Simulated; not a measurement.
# K2CeF6Li, PBE +U: a self-consistent calculation at fixed positions

Program: an electronic-structure code (development build), plane waves with its own PAW datasets. The cell is a known structure type with other elements put in, at an estimated volume. It was generated, and needn't be a real material.

## Input

Lengths are in Å, energies in eV and positions fractional. Keys for the starting density, mixing and convergence are left out.

```yaml
crystal:
  lattice:
    - [0.0, 4.19624191, 4.19624191]
    - [4.19624191, 0.0, 4.19624191]
    - [4.19624191, 4.19624191, 0.0]
  atoms:
    - { symbol: K, position: [0.25, 0.25, 0.25] }
    - { symbol: K, position: [0.75, 0.75, 0.75] }
    - { symbol: Ce, position: [0.0, 0.0, 0.0] }
    - { symbol: F, position: [0.7658, 0.2342, 0.2342] }
    - { symbol: F, position: [0.2342, 0.7658, 0.2342] }
    - { symbol: F, position: [0.2342, 0.7658, 0.7658] }
    - { symbol: F, position: [0.7658, 0.2342, 0.7658] }
    - { symbol: F, position: [0.2342, 0.2342, 0.7658] }
    - { symbol: F, position: [0.7658, 0.7658, 0.2342] }
    - { symbol: Li, position: [0.5, 0.5, 0.5] }
kpoints:
  mp_grid: { grid: [4, 4, 4], shift: [0.0, 0.0, 0.0] }
magnetization:
  spin_polarized: true
scf:
  occupations: { method: fermi_dirac }
hamiltonian:
  pseudopotentials: { kind: paw }
  xc: pbe
  hubbard:
    projectors: all-electron-ortho-atomic
    sites: [{ species: Ce, l: f, u_eff: 4.77 }]
basis:
  ecutwfc: 420
```

## Result

- Free energy: -14714.5422 eV per cell, -1471.4542 eV per atom (its zero depends on the PAW datasets)
- Energy extrapolated to zero smearing: -14714.5410 eV per cell
- Valence electrons: 75
- k-points at the start of the run: 8
- Spin: collinear
- Total spin moment of the cell: about 1.0 μB

Electrons near each atom are the smooth valence density's integral over a sphere (radii in Å: K 1.40, Ce 1.40, F 0.96, Li 1.40). The spheres may overlap, only waves up to 11 Å⁻¹ are summed, and the values aren't ionic charges. The spin moments are the program's own, from other spheres that don't overlap.

| Atom | Electrons | Spin moment, μB |
|---|---|---|
| K 1 | 7.81 | 0.00 |
| K 2 | 7.81 | 0.00 |
| Ce 3 | 10.91 | 0.81 |
| F 4 | 6.82 | 0.00 |
| F 5 | 6.82 | 0.00 |
| F 6 | 6.82 | 0.00 |
| F 7 | 6.82 | 0.00 |
| F 8 | 6.82 | 0.00 |
| F 9 | 6.82 | 0.00 |
| Li 10 | 2.67 | 0.00 |

Eigenvalues of the Hubbard occupation matrices (spin up; spin down):

- Ce 3 4f: 0.02 0.02 0.02 0.05 0.05 0.05 0.98; 0.00 0.02 0.02 0.02 0.05 0.05 0.05

Long-wave Fourier components of the smooth valence density, as its integral over the cell times exp(-iG·r), in electrons:

| h k l | d, Å | Re | Im |
|---|---|---|---|
| 0 0 1 | 4.845 | 9.67 | 0.00 |
| 0 1 0 | 4.845 | 9.67 | 0.00 |
| 1 0 0 | 4.845 | 9.67 | 0.00 |
| 1 1 1 | 4.845 | 9.67 | 0.00 |
| 0 1 1 | 4.196 | 9.47 | 0.00 |
| 1 0 1 | 4.196 | 9.47 | 0.00 |
| 1 1 0 | 4.196 | 9.47 | 0.00 |
| 0 1 -1 | 2.967 | 5.98 | 0.00 |
| 1 0 -1 | 2.967 | 5.98 | 0.00 |
| 1 1 2 | 2.967 | 5.98 | 0.00 |
| 1 2 1 | 2.967 | 5.98 | 0.00 |
| 1 -1 0 | 2.967 | 5.98 | 0.00 |
| 2 1 1 | 2.967 | 5.98 | 0.00 |
| 0 1 2 | 2.530 | 0.85 | 0.00 |

This state isn't known to be the ground state. An open f shell has many self-consistent states, and a run often ends in a higher one.
